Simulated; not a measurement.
# NiI2, PBE: a self-consistent calculation at fixed positions

Program: an electronic-structure code (development build), plane waves with its own PAW datasets. The cell is a known structure type with other elements put in, then strained and with its atoms displaced. It was generated, and needn't be a real material.

## Input

Lengths are in Å, energies in eV and positions fractional. Keys for the starting density, mixing and convergence are left out.

```yaml
crystal:
  lattice:
    - [1.93881, 3.33935, -0.011513]
    - [-1.92597, 3.331936, 0.014148]
    - [-0.043092, 0.002555, 6.504453]
  atoms:
    - { symbol: Ni, position: [0.9986, 0.006758, 0.99347] }
    - { symbol: I, position: [0.32791, 0.316627, 0.255065] }
    - { symbol: I, position: [0.672039, 0.6657, 0.75248] }
kpoints:
  mp_grid: { grid: [5, 5, 3], shift: [0.5, 0.0, 0.0] }
magnetization:
  spin_polarized: false
scf:
  occupations: { method: fermi_dirac }
  lower_state_search: "off"
hamiltonian:
  pseudopotentials: { kind: paw }
  xc: pbe
basis:
  ecutwfc: 420
```

## Result

- Free energy: -20865.5083 eV per cell, -6955.1694 eV per atom (its zero depends on the PAW datasets)
- Energy extrapolated to zero smearing: -20865.4247 eV per cell
- Valence electrons: 52
- k-points at the start of the run: 38
- Spin: not polarised

Electrons near each atom are the smooth valence density's integral over a sphere (radii in Å: Ni 1.38, I 1.40). The spheres may overlap, only waves up to 11 Å⁻¹ are summed, and the values aren't ionic charges.

| Atom | Electrons |
|---|---|
| Ni 1 | 17.30 |
| I 2 | 15.04 |
| I 3 | 15.08 |

Long-wave Fourier components of the smooth valence density, as its integral over the cell times exp(-iG·r), in electrons:

| h k l | d, Å | Re | Im |
|---|---|---|---|
| 0 0 1 | 6.504 | 16.5 | 0.68 |
| 1 0 0 | 3.350 | 3.88 | 0.12 |
| 0 1 0 | 3.338 | 4.19 | -1.16 |
| 1 1 0 | 3.336 | 1.70 | -1.18 |
| 0 0 2 | 3.252 | -7.49 | 2.19 |
| 1 0 -1 | 2.991 | 31.3 | -0.02 |
| 0 1 1 | 2.984 | -4.25 | -0.59 |
| 1 1 1 | 2.969 | 30.0 | 0.63 |
| 1 1 -1 | 2.967 | -2.82 | -2.32 |
| 1 0 1 | 2.965 | -4.07 | 1.09 |
| 0 1 -1 | 2.956 | 31.1 | 0.27 |
| 1 0 -2 | 2.346 | 18.9 | -0.54 |
| 0 1 2 | 2.343 | 19.2 | 0.53 |
| 1 1 2 | 2.329 | 20.4 | 0.64 |

This state isn't known to be the ground state.
